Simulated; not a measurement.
# La3Pt3Mg3, r2SCAN: a self-consistent calculation at fixed positions

Program: an electronic-structure code (development build), plane waves with its own PAW datasets. The cell is a known structure type with other elements put in, at an estimated volume. It was generated, and needn't be a real material.

## Input

Lengths are in Å, energies in eV and positions fractional. Keys for the starting density, mixing and convergence are left out.

```yaml
crystal:
  lattice:
    - [3.795764, 6.574454, 0.0]
    - [-3.795764, 6.574454, 0.0]
    - [0.0, 0.0, 4.182025]
  atoms:
    - { symbol: La, position: [0.4124, 0.5876, 0.0] }
    - { symbol: La, position: [0.5876, 0.0, 0.0] }
    - { symbol: La, position: [0.0, 0.4124, 0.0] }
    - { symbol: Pt, position: [0.0, 0.0, 0.0] }
    - { symbol: Mg, position: [0.7571, 0.2429, 0.5] }
    - { symbol: Mg, position: [0.2429, 0.0, 0.5] }
    - { symbol: Mg, position: [0.0, 0.7571, 0.5] }
    - { symbol: Pt, position: [0.3333, 0.3334, 0.5] }
    - { symbol: Pt, position: [0.6667, 0.6666, 0.5] }
kpoints:
  mp_grid: { grid: [3, 3, 4], shift: [0.0, 0.0, 0.5] }
magnetization:
  spin_polarized: false
scf:
  occupations: { method: fermi_dirac }
  lower_state_search: "off"
hamiltonian:
  pseudopotentials: { kind: paw }
  xc: r2scan
basis:
  ecutwfc: 500
```

## Result

- Free energy: -62192.2710 eV per cell, -6910.2523 eV per atom (its zero depends on the PAW datasets)
- Energy extrapolated to zero smearing: -62192.1455 eV per cell
- Valence electrons: 117
- k-points at the start of the run: 8
- Spin: not polarised

Electrons near each atom are the smooth valence density's integral over a sphere (radii in Å: La 1.40, Pt 1.40, Mg 1.40). The spheres may overlap, only waves up to 11 Å⁻¹ are summed, and the values aren't ionic charges.

| Atom | Electrons |
|---|---|
| La 1 | 8.23 |
| La 2 | 8.23 |
| La 3 | 8.23 |
| Pt 4 | 17.05 |
| Mg 5 | 9.04 |
| Mg 6 | 9.04 |
| Mg 7 | 9.04 |
| Pt 8 | 17.06 |
| Pt 9 | 17.06 |

Long-wave Fourier components of the smooth valence density, as the integral over the cell of the density times exp(-iG·r), in electrons:

| h k l | d, Å | Re | Im |
|---|---|---|---|
| 0 1 0 | 6.574 | 3.84 | 0.00 |
| 1 0 0 | 6.574 | 3.86 | 0.00 |
| 1 1 0 | 6.574 | 3.86 | 0.00 |
| 0 0 1 | 4.182 | -19.5 | 0.00 |
| 1 2 0 | 3.796 | 25.2 | -4.13 |
| 1 -1 0 | 3.796 | 25.2 | -4.13 |
| 2 1 0 | 3.796 | 25.2 | 4.13 |
| 0 1 1 | 3.529 | 13.2 | 0.00 |
| 0 1 -1 | 3.529 | 13.2 | 0.00 |
| 1 0 1 | 3.529 | 13.2 | 0.00 |
| 1 0 -1 | 3.529 | 13.2 | 0.00 |
| 1 1 1 | 3.529 | 13.2 | 0.00 |
| 1 1 -1 | 3.529 | 13.2 | 0.00 |
| 0 2 0 | 3.287 | 1.50 | 0.00 |

This state isn't known to be the ground state.
